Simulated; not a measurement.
# LaIrGe3, PBE with spin-orbit coupling: a self-consistent calculation at fixed positions

Program: an electronic-structure code (development build), plane waves with its own PAW datasets. The cell is a known structure type with other elements put in, at an estimated volume. It was generated, and needn't be a real material.

## Input

Lengths are in Å, energies in eV and positions fractional. Keys for the starting density, mixing and convergence are left out.

```yaml
crystal:
  lattice:
    - [0.0, 4.451068, 0.0]
    - [4.451068, 0.0, 0.0]
    - [2.225534, 2.225534, -5.083454]
  atoms:
    - { symbol: La, position: [0.0, 0.0, 0.0] }
    - { symbol: Ir, position: [0.6636, 0.6636, 0.6728], spin: 1, spin_axis: [0.37223, 0.37223, -0.85023] }
    - { symbol: Ge, position: [0.43307, 0.43307, 0.13386] }
    - { symbol: Ge, position: [0.75686, 0.25686, 0.48628] }
    - { symbol: Ge, position: [0.25686, 0.75686, 0.48628] }
kpoints:
  mp_grid: { grid: [5, 5, 4], shift: [0.0, 0.0, 0.0] }
magnetization:
  noncollinear: true
  spin_orbit: true
scf:
  occupations: { method: methfessel_paxton, width: 0.0172 }
hamiltonian:
  pseudopotentials: { kind: paw_fr }
  xc: pbe
basis:
  ecutwfc: 420
```

## Result

- Free energy: -31111.2542 eV per cell, -6222.2508 eV per atom (its zero depends on the PAW datasets)
- Energy extrapolated to zero smearing: -31111.2543 eV per cell
- Valence electrons: 70
- k-points at the start of the run: 55
- Spin: spinor wavefunctions, with every site's spin moment under 0.01 μB

Electrons near each atom are the smooth valence density's integral over a sphere (radii in Å: La 1.40, Ir 1.40, Ge 1.40). The spheres may overlap, only waves up to 11 Å⁻¹ are summed, and the values aren't ionic charges.

| Atom | Electrons |
|---|---|
| La 1 | 8.21 |
| Ir 2 | 16.29 |
| Ge 3 | 13.10 |
| Ge 4 | 13.14 |
| Ge 5 | 13.14 |

Long-wave Fourier components of the smooth valence density, as its integral over the cell times exp(-iG·r), in electrons:

| h k l | d, Å | Re | Im |
|---|---|---|---|
| 0 0 1 | 5.083 | -15.0 | 1.30 |
| 0 1 0 | 4.077 | -10.7 | 6.27 |
| 0 1 1 | 4.077 | -10.7 | -6.27 |
| 1 0 0 | 4.077 | -10.7 | 6.27 |
| 1 0 1 | 4.077 | -10.7 | -6.27 |
| 1 1 1 | 3.147 | 4.80 | 0.00 |
| 1 -1 0 | 3.147 | 4.79 | 0.00 |
| 0 1 2 | 2.696 | 9.32 | 8.13 |
| 0 1 -1 | 2.696 | 9.32 | -8.13 |
| 1 0 2 | 2.696 | 9.32 | 8.13 |
| 1 0 -1 | 2.696 | 9.32 | -8.13 |
| 1 1 0 | 2.676 | 23.0 | -2.59 |
| 1 1 2 | 2.676 | 23.0 | 2.59 |
| 1 -1 1 | 2.676 | 23.0 | 2.59 |

This state isn't known to be the ground state.
